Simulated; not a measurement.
# Zn2Sb2Eu, BLYP +U with spin-orbit coupling: a self-consistent calculation at fixed positions

Program: an electronic-structure code (development build), plane waves with its own PAW datasets. The cell is a known structure type with other elements put in, then strained and with its atoms displaced. It was generated, and needn't be a real material.

## Input

Lengths are in Å, energies in eV and positions fractional. Keys for the starting density, mixing and convergence are left out.

```yaml
crystal:
  lattice:
    - [4.68202, 0.004278, 0.002784]
    - [-2.337305, 4.062286, -0.005371]
    - [0.00458, -0.007559, 7.672988]
  atoms:
    - { symbol: Zn, position: [0.303951, 0.634635, 0.615273] }
    - { symbol: Zn, position: [0.62262, 0.345505, 0.399417] }
    - { symbol: Sb, position: [0.645874, 0.349348, 0.715247] }
    - { symbol: Sb, position: [0.31885, 0.673211, 0.250869] }
    - { symbol: Eu, position: [0.017847, 0.020307, 0.021288] }
kpoints:
  mp_grid: { grid: [5, 5, 3], shift: [0.5, 0.5, 0.5] }
magnetization:
  noncollinear: true
  spin_orbit: true
scf:
  occupations: { method: cold, width: 0.1456 }
hamiltonian:
  pseudopotentials: { kind: paw_fr }
  xc: blyp
  hubbard:
    projectors: all-electron-ortho-atomic
    sites: [{ species: Eu, l: f, u: 6.85, j: 0.4 }]
basis:
  ecutwfc: 420
```

## Result

- Free energy: -28457.7034 eV per cell, -5691.5407 eV per atom (its zero depends on the PAW datasets)
- Energy extrapolated to zero smearing: -28457.6891 eV per cell
- Valence electrons: 71
- k-points at the start of the run: 38
- Spin: spinor wavefunctions, with every site's spin moment under 0.01 μB

Electrons near each atom are the smooth valence density's integral over a sphere (radii in Å: Zn 1.40, Sb 1.40, Eu 1.40). The spheres may overlap, only waves up to 11 Å⁻¹ are summed, and the values aren't ionic charges.

| Atom | Electrons |
|---|---|
| Zn 1 | 11.15 |
| Zn 2 | 11.22 |
| Sb 3 | 13.26 |
| Sb 4 | 13.23 |
| Eu 5 | 14.55 |

Eigenvalues of the Hubbard occupation matrices (spin and orbital together):

- Eu 5 4f: 0.00 0.00 0.00 0.00 0.01 0.01 0.13 0.13 1.00 1.00 1.00 1.00 1.00 1.00

Long-wave Fourier components of the smooth valence density, as its integral over the cell times exp(-iG·r), in electrons:

| h k l | d, Å | Re | Im |
|---|---|---|---|
| 0 0 1 | 7.673 | -5.52 | -1.55 |
| 0 1 0 | 4.064 | -11.7 | -1.39 |
| 1 0 0 | 4.060 | -9.72 | -5.01 |
| 1 -1 0 | 4.054 | -4.41 | -2.70 |
| 0 0 2 | 3.837 | -5.36 | -7.87 |
| 0 1 -1 | 3.595 | 12.9 | 4.86 |
| 1 0 1 | 3.589 | 11.9 | -3.00 |
| 1 0 -1 | 3.589 | 27.5 | -0.23 |
| 0 1 1 | 3.589 | 28.7 | -2.17 |
| 1 -1 1 | 3.587 | 23.1 | 3.38 |
| 1 -1 -1 | 3.581 | 9.09 | 3.68 |
| 0 1 -2 | 2.793 | 5.64 | -4.30 |
| 1 -1 2 | 2.789 | 26.2 | 0.43 |
| 1 0 2 | 2.789 | 4.20 | -1.72 |

A later search on this cell and these settings reached a state 1118 meV per atom lower, so the state above isn't the ground state.
